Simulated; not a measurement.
# O6Tl6Cl2C2, a composed functional: a self-consistent calculation at fixed positions

Program: an electronic-structure code (development build), plane waves with its own PAW datasets. The cell is a known structure type with other elements put in, then strained and with its atoms displaced. It was generated, and needn't be a real material.

## Input

Lengths are in Å, energies in eV and positions fractional. Keys for the starting density, mixing and convergence are left out.

```yaml
crystal:
  lattice:
    - [4.075183, 6.86491, -0.000601]
    - [-3.967446, 6.866413, -0.00261]
    - [0.001624, -0.001532, 6.496327]
  atoms:
    - { symbol: O, position: [0.670885, 0.506237, 0.246549] }
    - { symbol: O, position: [0.329531, 0.49786, 0.746929] }
    - { symbol: O, position: [0.804947, 0.181714, 0.249411] }
    - { symbol: O, position: [0.205011, 0.812506, 0.741217] }
    - { symbol: O, position: [0.010276, 0.303691, 0.246919] }
    - { symbol: O, position: [0.986454, 0.700733, 0.744561] }
    - { symbol: Tl, position: [0.256253, 0.904493, 0.252745] }
    - { symbol: Tl, position: [0.753269, 0.100886, 0.751657] }
    - { symbol: Tl, position: [0.839613, 0.752466, 0.238987] }
    - { symbol: Tl, position: [0.149373, 0.263608, 0.742551] }
    - { symbol: Cl, position: [0.502916, 0.00307, 0.000496] }
    - { symbol: Cl, position: [0.504534, 0.989809, 0.490693] }
    - { symbol: C, position: [0.842054, 0.330846, 0.266415] }
    - { symbol: C, position: [0.169351, 0.677937, 0.746965] }
    - { symbol: Tl, position: [0.414104, 0.340343, 0.253971] }
    - { symbol: Tl, position: [0.598265, 0.644749, 0.752735] }
kpoints:
  mp_grid: { grid: [3, 3, 3], shift: [0.0, 0.5, 0.0] }
magnetization:
  spin_polarized: false
scf:
  occupations: { method: fermi_dirac, width: 0.0119 }
  lower_state_search: "off"
hamiltonian:
  pseudopotentials: { kind: paw }
  xc:
    exchange: { pbe: { weight: 1.0, kappa: 1.19, mu: 0.1568 } }
    correlation: pbe
basis:
  ecutwfc: 420
```

## Result

- Free energy: -74067.8894 eV per cell, -4629.2431 eV per atom (its zero depends on the PAW datasets)
- Energy extrapolated to zero smearing: -74067.8894 eV per cell
- Valence electrons: 136
- k-points at the start of the run: 14
- Spin: not polarised

Electrons near each atom are the smooth valence density's integral over a sphere (radii in Å: O 0.95, Tl 1.40, Cl 1.28, C 1.06). The spheres may overlap, only waves up to 11 Å⁻¹ are summed, and the values aren't ionic charges.

| Atom | Electrons |
|---|---|
| O 1 | 5.72 |
| O 2 | 5.76 |
| O 3 | 5.79 |
| O 4 | 5.98 |
| O 5 | 5.92 |
| O 6 | 5.74 |
| Tl 7 | 11.14 |
| Tl 8 | 11.12 |
| Tl 9 | 11.14 |
| Tl 10 | 11.11 |
| Cl 11 | 6.23 |
| Cl 12 | 6.23 |
| C 13 | 5.45 |
| C 14 | 5.57 |
| Tl 15 | 11.14 |
| Tl 16 | 11.13 |

Long-wave Fourier components of the smooth valence density, as its integral over the cell times exp(-iG·r), in electrons:

| h k l | d, Å | Re | Im |
|---|---|---|---|
| 1 0 0 | 6.963 | -5.69 | 1.39 |
| 0 1 0 | 6.917 | 3.13 | -0.20 |
| 1 1 0 | 6.866 | -1.88 | -0.64 |
| 0 0 1 | 6.496 | -0.68 | -0.39 |
| 1 0 1 | 4.750 | 9.84 | 3.02 |
| 1 0 -1 | 4.750 | -10.2 | 0.29 |
| 0 1 -1 | 4.737 | 10.4 | 2.67 |
| 0 1 1 | 4.734 | -10.2 | -1.66 |
| 1 1 -1 | 4.720 | 9.11 | -0.91 |
| 1 1 1 | 4.718 | -10.4 | 2.08 |
| 1 -1 0 | 4.021 | 0.46 | 0.75 |
| 2 1 0 | 3.991 | -3.44 | -0.37 |
| 1 2 0 | 3.965 | -0.10 | 0.74 |
| 2 0 0 | 3.482 | -12.5 | 0.56 |

This state isn't known to be the ground state.
